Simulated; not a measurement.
# Zn2Hg2, r2SCAN: a self-consistent calculation at fixed positions

Program: an electronic-structure code (development build), plane waves with its own PAW datasets. The cell is a known structure type with other elements put in, then strained and with its atoms displaced. It was generated, and needn't be a real material.

## Input

Lengths are in Å, energies in eV and positions fractional. Keys for the starting density, mixing and convergence are left out.

```yaml
crystal:
  lattice:
    - [2.003909, 3.451394, 0.050956]
    - [-2.085866, 3.498712, 0.037618]
    - [0.021366, 0.081921, 6.027255]
  atoms:
    - { symbol: Zn, position: [0.330683, 0.334998, 0.998463] }
    - { symbol: Zn, position: [0.660131, 0.670425, 0.503981] }
    - { symbol: Hg, position: [0.338152, 0.343689, 0.386441] }
    - { symbol: Hg, position: [0.667801, 0.665204, 0.88457] }
kpoints:
  mp_grid: { grid: [5, 5, 3], shift: [0.5, 0.0, 0.5] }
magnetization:
  spin_polarized: false
scf:
  occupations: { method: methfessel_paxton, width: 0.0853 }
  lower_state_search: "off"
hamiltonian:
  pseudopotentials: { kind: paw }
  xc: r2scan
basis:
  ecutwfc: 500
```

## Result

- Free energy: -34304.4059 eV per cell, -8576.1015 eV per atom (its zero depends on the PAW datasets)
- Energy extrapolated to zero smearing: -34304.4058 eV per cell
- Valence electrons: 64
- k-points at the start of the run: 38
- Spin: not polarised

Electrons near each atom are the smooth valence density's integral over a sphere (radii in Å: Zn 1.40, Hg 1.40). The spheres may overlap, only waves up to 11 Å⁻¹ are summed, and the values aren't ionic charges.

| Atom | Electrons |
|---|---|
| Zn 1 | 11.68 |
| Zn 2 | 11.72 |
| Hg 3 | 18.87 |
| Hg 4 | 18.90 |

Long-wave Fourier components of the smooth valence density, as its integral over the cell times exp(-iG·r), in electrons:

| h k l | d, Å | Re | Im |
|---|---|---|---|
| 0 0 1 | 6.026 | -0.14 | 0.53 |
| 0 1 0 | 3.561 | -24.1 | 0.57 |
| 1 0 0 | 3.488 | -23.4 | 0.00 |
| 1 1 0 | 3.473 | -21.7 | 0.49 |
| 0 1 1 | 3.075 | -14.1 | 1.56 |
| 0 1 -1 | 3.056 | 14.5 | 1.15 |
| 1 0 1 | 3.045 | -13.6 | 1.79 |
| 1 1 1 | 3.044 | 14.0 | -3.02 |
| 0 0 2 | 3.013 | 20.1 | 24.6 |
| 1 0 -1 | 2.994 | 15.0 | 1.59 |
| 1 1 -1 | 2.975 | -15.5 | -1.12 |
| 0 1 2 | 2.308 | -8.26 | -9.97 |
| 1 1 2 | 2.306 | -8.98 | -8.31 |
| 1 0 2 | 2.302 | -8.32 | -9.83 |

This state isn't known to be the ground state.
